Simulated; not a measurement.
# K2Sn2As2, r2SCAN: a self-consistent calculation at fixed positions

Program: an electronic-structure code (development build), plane waves with its own PAW datasets. The cell is a slab in vacuum. It was generated, and needn't be a real material.

## Input

Lengths are in Å, energies in eV and positions fractional. Keys for the starting density, mixing and convergence are left out.

```yaml
crystal:
  lattice:
    - [13.425662, 0.0, 0.0]
    - [-0.644671, 4.13607, 0.0]
    - [0.0, 0.0, 18.87281989]
  atoms:
    - { symbol: K, position: [0.050735, 0.524694, 0.50532278] }
    - { symbol: K, position: [0.545575, 0.292277, 0.45038315] }
    - { symbol: Sn, position: [0.347495, 0.647156, 0.54961685] }
    - { symbol: Sn, position: [0.807641, 0.911674, 0.46120171] }
    - { symbol: As, position: [0.733491, 0.357862, 0.54312164] }
    - { symbol: As, position: [0.216285, 0.093435, 0.51663996] }
kpoints:
  mp_grid: { grid: [2, 4, 1], shift: [0.0, 0.0, 0.0] }
magnetization:
  spin_polarized: false
scf:
  occupations: { method: fermi_dirac }
  lower_state_search: "off"
hamiltonian:
  pseudopotentials: { kind: paw }
  xc: r2scan
efield:
  axis: 3
  dipole_correction: true
basis:
  ecutwfc: 500
```

## Result

- Free energy: -24890.7927 eV per cell, -4148.4654 eV per atom (its zero depends on the PAW datasets)
- Energy extrapolated to zero smearing: -24890.7674 eV per cell
- Valence electrons: 76
- k-points at the start of the run: 6
- Spin: not polarised

Electrons near each atom are the smooth valence density's integral over a sphere (radii in Å: K 1.40, Sn 1.40, As 1.40). The spheres may overlap, only waves up to 11 Å⁻¹ are summed, and the values aren't ionic charges.

| Atom | Electrons |
|---|---|
| K 1 | 7.84 |
| K 2 | 7.82 |
| Sn 3 | 12.06 |
| Sn 4 | 12.10 |
| As 5 | 13.86 |
| As 6 | 13.94 |

Long-wave Fourier components of the smooth valence density, as the integral over the cell of the density times exp(-iG·r), in electrons:

| h k l | d, Å | Re | Im |
|---|---|---|---|
| 0 0 1 | 18.873 | -72.7 | 4.13 |
| 1 0 0 | 13.265 | -1.38 | 1.63 |
| 1 0 1 | 10.853 | 5.48 | -2.18 |
| 1 0 -1 | 10.853 | -3.97 | -0.15 |
| 0 0 2 | 9.436 | 63.6 | -7.73 |
| 1 0 2 | 7.689 | -7.67 | 1.67 |
| 1 0 -2 | 7.689 | 9.63 | -1.90 |
| 2 0 0 | 6.633 | -27.2 | 2.52 |
| 0 0 3 | 6.291 | -50.5 | 10.4 |
| 2 0 1 | 6.258 | 24.9 | -7.51 |
| 2 0 -1 | 6.258 | 27.2 | 3.57 |
| 1 0 3 | 5.684 | 7.87 | -0.23 |
| 1 0 -3 | 5.684 | -14.7 | 4.11 |
| 2 0 2 | 5.426 | -21.1 | 10.8 |

This state isn't known to be the ground state.
